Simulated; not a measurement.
# S16Cr10K2, PBE: a self-consistent calculation at fixed positions

Program: an electronic-structure code (development build), plane waves with its own PAW datasets. The cell is a slab in vacuum. It was generated, and needn't be a real material.

## Input

Lengths are in Å, energies in eV and positions fractional. Keys for the starting density, mixing and convergence are left out.

```yaml
crystal:
  lattice:
    - [3.486282, 0.0, 0.0]
    - [-0.113945, -8.725531, 0.0]
    - [0.0, 0.0, 33.45477009]
  atoms:
    - { symbol: S, position: [0.024214, 0.173594, 0.26513555] }
    - { symbol: S, position: [0.565057, 0.469212, 0.52552275] }
    - { symbol: S, position: [0.537296, 0.013277, 0.433108] }
    - { symbol: S, position: [0.116937, 0.296587, 0.69571886] }
    - { symbol: S, position: [0.020101, 0.953408, 0.34311599] }
    - { symbol: S, position: [0.636642, 0.239073, 0.60169501] }
    - { symbol: S, position: [0.462912, 0.267384, 0.35655836] }
    - { symbol: S, position: [0.122511, 0.55263, 0.61337333] }
    - { symbol: Cr, position: [0.57428, 0.245221, 0.4749914], spin: 3.0 }
    - { symbol: Cr, position: [0.083638, 0.526827, 0.74592562], spin: 3.0 }
    - { symbol: Cr, position: [0.035879, 0.143696, 0.39788433], spin: 3.0 }
    - { symbol: Cr, position: [0.640991, 0.454112, 0.66089162], spin: 3.0 }
    - { symbol: Cr, position: [0.501131, 0.086215, 0.30594737], spin: 3.0 }
    - { symbol: Cr, position: [0.083257, 0.367383, 0.56011282], spin: 3.0 }
    - { symbol: Cr, position: [0.015817, 0.458008, 0.36764117], spin: 3.0 }
    - { symbol: Cr, position: [0.563331, 0.778945, 0.63548788], spin: 3.0 }
    - { symbol: Cr, position: [0.482338, 0.754946, 0.32777975], spin: 3.0 }
    - { symbol: Cr, position: [0.07217, 0.999512, 0.58243165], spin: 3.0 }
    - { symbol: S, position: [0.524575, 0.846133, 0.25407438] }
    - { symbol: S, position: [0.10741, 0.132665, 0.51390329] }
    - { symbol: S, position: [0.068473, 0.354361, 0.43953229] }
    - { symbol: S, position: [0.621872, 0.634257, 0.70373061] }
    - { symbol: S, position: [0.951137, 0.586721, 0.30563317] }
    - { symbol: S, position: [0.578347, 0.859805, 0.56716033] }
    - { symbol: S, position: [0.529959, 0.660863, 0.39031142] }
    - { symbol: S, position: [0.06465, 0.920456, 0.64750205] }
    - { symbol: K, position: [0.097684, 0.753506, 0.4782425] }
    - { symbol: K, position: [0.62785, 0.024816, 0.74032189] }
kpoints:
  mp_grid: { grid: [5, 2, 1], shift: [0.0, 0.5, 0.0] }
magnetization:
  spin_polarized: true
scf:
  occupations: { method: methfessel_paxton, width: 0.0984 }
hamiltonian:
  pseudopotentials: { kind: paw }
  xc: pbe
efield:
  axis: 3
  dipole_correction: true
basis:
  ecutwfc: 420
```

## Result

- Free energy: -51299.5829 eV per cell, -1832.1280 eV per atom (its zero depends on the PAW datasets)
- Energy extrapolated to zero smearing: -51299.5833 eV per cell
- Valence electrons: 254
- k-points at the start of the run: 5
- Spin: collinear

Electrons near each atom are the smooth valence density's integral over a sphere (radii in Å: S 1.32, Cr 1.40, K 1.40). The spheres may overlap, only waves up to 11 Å⁻¹ are summed, and the values aren't ionic charges. The spin moments are the program's own, from other spheres that don't overlap.

| Atom | Electrons | Spin moment, μB |
|---|---|---|
| S 1 | 5.15 | -0.34 |
| S 2 | 5.45 | -0.05 |
| S 3 | 5.37 | -0.07 |
| S 4 | 5.27 | -0.06 |
| S 5 | 5.47 | -0.04 |
| S 6 | 5.31 | -0.04 |
| S 7 | 5.56 | -0.05 |
| S 8 | 5.36 | -0.06 |
| Cr 9 | 13.51 | 2.60 |
| Cr 10 | 12.96 | 3.51 |
| Cr 11 | 13.52 | 2.58 |
| Cr 12 | 13.40 | 2.54 |
| Cr 13 | 13.46 | 2.41 |
| Cr 14 | 13.50 | 2.49 |
| Cr 15 | 13.23 | 2.76 |
| Cr 16 | 13.59 | 2.58 |
| Cr 17 | 13.41 | 2.49 |
| Cr 18 | 13.59 | 2.50 |
| S 19 | 4.94 | -0.53 |
| S 20 | 5.40 | -0.06 |
| S 21 | 5.53 | -0.04 |
| S 22 | 5.55 | -0.06 |
| S 23 | 5.30 | -0.14 |
| S 24 | 5.57 | -0.05 |
| S 25 | 5.32 | -0.10 |
| S 26 | 5.64 | -0.03 |
| K 27 | 7.81 | 0.01 |
| K 28 | 7.79 | 0.02 |

Long-wave Fourier components of the smooth valence density, as its integral over the cell times exp(-iG·r), in electrons:

| h k l | d, Å | Re | Im |
|---|---|---|---|
| 0 0 1 | 33.455 | -156 | 1.62 |
| 0 0 2 | 16.727 | -11.0 | 3.81 |
| 0 0 3 | 11.152 | 65.6 | 0.69 |
| 0 1 0 | 8.726 | -2.06 | -16.6 |
| 0 1 1 | 8.443 | -8.87 | -4.71 |
| 0 1 -1 | 8.443 | 6.91 | 45.0 |
| 0 0 4 | 8.364 | -19.4 | -19.0 |
| 0 1 2 | 7.736 | 18.4 | -16.1 |
| 0 1 -2 | 7.736 | -6.97 | -33.1 |
| 0 1 3 | 6.872 | -18.6 | 41.9 |
| 0 1 -3 | 6.872 | 6.36 | 1.07 |
| 0 0 5 | 6.691 | -8.62 | 21.3 |
| 0 1 4 | 6.038 | 8.26 | -27.4 |
| 0 1 -4 | 6.038 | -4.74 | 5.11 |

A later search on this cell and these settings reached a state 21 meV per atom lower, so the state above isn't the ground state.
